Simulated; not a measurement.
# F6VHfH8Ba4, a composed functional: a self-consistent calculation at fixed positions

Program: an electronic-structure code (development build), plane waves with its own PAW datasets. The cell is a stack of two films. It was generated, and needn't be a real material.

## Input

Lengths are in Å, energies in eV and positions fractional. Keys for the starting density, mixing and convergence are left out.

```yaml
crystal:
  lattice:
    - [6.319433, -0.022548, -0.01015]
    - [-1.408663, -8.729947, -0.004334]
    - [-0.011414, 0.005395, 7.118062]
  atoms:
    - { symbol: F, position: [0.42244, 0.745478, 0.042935] }
    - { symbol: F, position: [0.847243, 0.529092, 0.202105] }
    - { symbol: F, position: [0.458153, 0.256094, 0.043876] }
    - { symbol: F, position: [0.80058, 0.998829, 0.208308] }
    - { symbol: F, position: [0.946084, 0.763356, 0.047529] }
    - { symbol: F, position: [0.304005, 0.474783, 0.232039] }
    - { symbol: V, position: [0.480279, 0.360674, 0.312957] }
    - { symbol: Hf, position: [0.142145, 0.613814, 0.1186] }
    - { symbol: H, position: [0.261255, 0.896595, 0.796089] }
    - { symbol: H, position: [0.683314, 0.378669, 0.527251] }
    - { symbol: H, position: [0.766661, 0.041614, 0.793485] }
    - { symbol: H, position: [0.173719, 0.558005, 0.509386] }
    - { symbol: Ba, position: [0.45532, 0.625074, 0.825131] }
    - { symbol: Ba, position: [0.46164, 0.104924, 0.485667] }
    - { symbol: Ba, position: [0.986285, 0.323668, 0.817255] }
    - { symbol: Ba, position: [0.986578, 0.82356, 0.540074] }
    - { symbol: H, position: [0.87184, 0.65924, 0.818555] }
    - { symbol: H, position: [0.032441, 0.096079, 0.518279] }
    - { symbol: H, position: [0.378154, 0.296873, 0.787821] }
    - { symbol: H, position: [0.568309, 0.793933, 0.520647] }
kpoints:
  mp_grid: { grid: [3, 2, 3], shift: [0.5, 0.0, 0.5] }
magnetization:
  spin_polarized: false
scf:
  occupations: { method: fermi_dirac, width: 0.1269 }
  lower_state_search: "off"
hamiltonian:
  pseudopotentials: { kind: paw }
  xc: { exchange: rpw86, correlation: pbe }
basis:
  ecutwfc: 420
```

## Result

- Free energy: -47766.8612 eV per cell, -2388.3431 eV per atom (its zero depends on the PAW datasets)
- Energy extrapolated to zero smearing: -47766.4917 eV per cell
- Valence electrons: 129
- k-points at the start of the run: 10
- Spin: not polarised

Electrons near each atom are the smooth valence density's integral over a sphere (radii in Å: F 0.96, V 1.40, Hf 1.40, H 0.66, Ba 1.40). The spheres may overlap, only waves up to 11 Å⁻¹ are summed, and the values aren't ionic charges.

| Atom | Electrons |
|---|---|
| F 1 | 6.89 |
| F 2 | 6.71 |
| F 3 | 6.60 |
| F 4 | 6.57 |
| F 5 | 6.68 |
| F 6 | 6.91 |
| V 7 | 12.60 |
| Hf 8 | 24.46 |
| H 9 | 0.60 |
| H 10 | 0.63 |
| H 11 | 0.55 |
| H 12 | 0.60 |
| Ba 13 | 7.78 |
| Ba 14 | 7.39 |
| Ba 15 | 7.31 |
| Ba 16 | 7.35 |
| H 17 | 0.60 |
| H 18 | 0.61 |
| H 19 | 0.59 |
| H 20 | 0.60 |

Long-wave Fourier components of the smooth valence density, as its integral over the cell times exp(-iG·r), in electrons:

| h k l | d, Å | Re | Im |
|---|---|---|---|
| 0 1 0 | 8.735 | -31.1 | 14.9 |
| 0 0 1 | 7.118 | 25.4 | -32.2 |
| 1 0 0 | 6.242 | 1.44 | -18.5 |
| 0 1 -1 | 5.522 | -24.7 | 0.80 |
| 0 1 1 | 5.514 | -18.0 | 36.5 |
| 1 -1 0 | 5.500 | -10.2 | -3.26 |
| 1 1 0 | 4.741 | 5.10 | 45.1 |
| 1 0 -1 | 4.701 | 16.3 | -12.0 |
| 1 0 1 | 4.685 | 2.39 | -10.7 |
| 0 2 0 | 4.367 | -4.52 | -12.0 |
| 1 -1 -1 | 4.357 | -8.70 | 6.69 |
| 1 -1 1 | 4.348 | -22.3 | 16.8 |
| 1 1 -1 | 3.952 | -34.3 | 11.4 |
| 1 1 1 | 3.940 | 36.3 | 9.21 |

This state isn't known to be the ground state.
